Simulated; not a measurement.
# CrCs3O8, r2SCAN: a self-consistent calculation at fixed positions

Program: an electronic-structure code (development build), plane waves with its own PAW datasets. The cell is a known structure type with other elements put in, at an estimated volume. It was generated, and needn't be a real material.

## Input

Lengths are in Å, energies in eV and positions fractional. Keys for the starting density, mixing and convergence are left out.

```yaml
crystal:
  lattice:
    - [-3.546737, 3.546737, 4.012783]
    - [3.546737, -3.546737, 4.012783]
    - [3.546737, 3.546737, -4.012783]
  atoms:
    - { symbol: Cr, position: [0.0, 0.0, 0.0] }
    - { symbol: Cs, position: [0.5, 0.5, 0.0] }
    - { symbol: Cs, position: [0.75, 0.25, 0.5] }
    - { symbol: Cs, position: [0.25, 0.75, 0.5] }
    - { symbol: O, position: [0.31733, 0.31733, 0.26966] }
    - { symbol: O, position: [0.68267, 0.95233, 0.0] }
    - { symbol: O, position: [0.04767, 0.04767, 0.73034] }
    - { symbol: O, position: [0.95233, 0.68267, 0.0] }
    - { symbol: O, position: [0.21971, 0.21971, 0.41322] }
    - { symbol: O, position: [0.78029, 0.19351, 0.0] }
    - { symbol: O, position: [0.80649, 0.80649, 0.58678] }
    - { symbol: O, position: [0.19351, 0.78029, 0.0] }
kpoints:
  mp_grid: { grid: [4, 4, 4], shift: [0.5, 0.5, 0.5] }
magnetization:
  spin_polarized: false
scf:
  occupations: { method: fermi_dirac }
  lower_state_search: "off"
hamiltonian:
  pseudopotentials: { kind: paw }
  xc: r2scan
basis:
  ecutwfc: 500
```

## Result

- Free energy: -24981.0984 eV per cell, -2081.7582 eV per atom (its zero depends on the PAW datasets)
- Energy extrapolated to zero smearing: -24981.0294 eV per cell
- Valence electrons: 89
- k-points at the start of the run: 11
- Spin: not polarised

Electrons near each atom are the smooth valence density's integral over a sphere (radii in Å: Cr 1.40, Cs 1.40, O 0.95). The spheres may overlap, only waves up to 11 Å⁻¹ are summed, and the values aren't ionic charges.

| Atom | Electrons |
|---|---|
| Cr 1 | 14.00 |
| Cs 2 | 6.72 |
| Cs 3 | 6.74 |
| Cs 4 | 6.74 |
| O 5 | 5.59 |
| O 6 | 5.59 |
| O 7 | 5.59 |
| O 8 | 5.59 |
| O 9 | 5.55 |
| O 10 | 5.55 |
| O 11 | 5.55 |
| O 12 | 5.55 |

Long-wave Fourier components of the smooth valence density, as its integral over the cell times exp(-iG·r), in electrons:

| h k l | d, Å | Re | Im |
|---|---|---|---|
| 1 0 -1 | 5.315 | 17.6 | 0.00 |
| 0 1 0 | 5.315 | 17.6 | 0.00 |
| 0 1 -1 | 5.315 | 17.6 | 0.00 |
| 1 0 0 | 5.315 | 17.6 | 0.00 |
| 0 0 1 | 5.016 | 16.7 | 0.00 |
| 1 -1 0 | 5.016 | 16.7 | 0.00 |
| 1 1 -1 | 4.013 | 12.5 | 0.00 |
| 1 -1 1 | 3.547 | 3.38 | 0.00 |
| 1 -1 -1 | 3.547 | 3.38 | 0.00 |
| 0 2 -1 | 3.133 | 15.2 | -10.1 |
| 1 1 -2 | 3.133 | 15.2 | 10.1 |
| 2 0 -1 | 3.133 | 15.2 | -10.1 |
| 1 1 0 | 3.133 | 15.2 | 10.1 |
| 0 1 1 | 2.950 | 1.64 | 12.3 |

This state isn't known to be the ground state.
